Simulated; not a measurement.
# Ag8Se4, a composed functional: a self-consistent calculation at fixed positions

Program: an electronic-structure code (development build), plane waves with its own PAW datasets. The cell is a known structure type with other elements put in, at an estimated volume. It was generated, and needn't be a real material. It carries a charge of -1 e.

## Input

Lengths are in Å, energies in eV and positions fractional. Keys for the starting density, mixing and convergence are left out.

```yaml
crystal:
  lattice:
    - [3.057577, 0.0, 7.26809]
    - [0.0, 4.371626, 0.0]
    - [-7.98822, 0.0, 0.0]
  atoms:
    - { symbol: Ag, position: [0.3714, 0.1496, 0.3524] }
    - { symbol: Ag, position: [0.1286, 0.6496, 0.1476] }
    - { symbol: Ag, position: [0.6286, 0.8504, 0.6476] }
    - { symbol: Ag, position: [0.8714, 0.3504, 0.8524] }
    - { symbol: Ag, position: [0.9967, 0.8404, 0.664] }
    - { symbol: Ag, position: [0.5033, 0.3404, 0.836] }
    - { symbol: Ag, position: [0.0033, 0.1596, 0.336] }
    - { symbol: Ag, position: [0.4967, 0.6596, 0.164] }
    - { symbol: Se, position: [0.2425, 0.1601, 0.9713] }
    - { symbol: Se, position: [0.2575, 0.6601, 0.5287] }
    - { symbol: Se, position: [0.7575, 0.8399, 0.0287] }
    - { symbol: Se, position: [0.7425, 0.3399, 0.4713] }
kpoints:
  mp_grid: { grid: [3, 4, 3], shift: [0.0, 0.5, 0.5] }
magnetization:
  spin_polarized: false
scf:
  occupations: { method: fermi_dirac }
  lower_state_search: "off"
hamiltonian:
  pseudopotentials: { kind: paw }
  xc:
    exchange: { pbe: { weight: 1.0, kappa: 0.507, mu: 0.1253 } }
    correlation: lda
total_charge: -1
basis:
  ecutwfc: 420
```

## Result

- Free energy: -82326.1081 eV per cell, -6860.5090 eV per atom (its zero depends on the PAW datasets)
- Energy extrapolated to zero smearing: -82326.0659 eV per cell
- Valence electrons: 217
- k-points at the start of the run: 10
- Spin: not polarised

Electrons near each atom are the smooth valence density's integral over a sphere (radii in Å: Ag 1.40, Se 1.40). The spheres may overlap, only waves up to 11 Å⁻¹ are summed, and the values aren't ionic charges.

| Atom | Electrons |
|---|---|
| Ag 1 | 18.06 |
| Ag 2 | 18.06 |
| Ag 3 | 18.06 |
| Ag 4 | 18.06 |
| Ag 5 | 17.99 |
| Ag 6 | 17.99 |
| Ag 7 | 17.99 |
| Ag 8 | 17.99 |
| Se 9 | 14.99 |
| Se 10 | 14.99 |
| Se 11 | 14.99 |
| Se 12 | 14.99 |

Long-wave Fourier components of the smooth valence density, as the integral over the cell of the density times exp(-iG·r), in electrons:

| h k l | d, Å | Re | Im |
|---|---|---|---|
| 1 0 -1 | 6.611 | 26.5 | 0.00 |
| 1 0 1 | 4.391 | -31.3 | 0.00 |
| 0 1 1 | 3.759 | -10.5 | 0.00 |
| 0 1 -1 | 3.759 | -10.5 | 0.00 |
| 1 1 0 | 3.746 | 8.77 | 0.00 |
| 1 -1 0 | 3.746 | 8.77 | 0.00 |
| 0 0 2 | 3.682 | 2.68 | 0.00 |
| 1 1 -1 | 3.646 | -4.47 | 0.00 |
| 1 -1 -1 | 3.646 | 4.47 | 0.00 |
| 2 0 0 | 3.634 | 5.88 | 0.00 |
| 2 0 -2 | 3.305 | -19.5 | 0.00 |
| 1 1 1 | 3.098 | -32.3 | 0.00 |
| 1 -1 1 | 3.098 | 32.3 | 0.00 |
| 1 1 -2 | 2.936 | -34.9 | 0.00 |

This state isn't known to be the ground state.
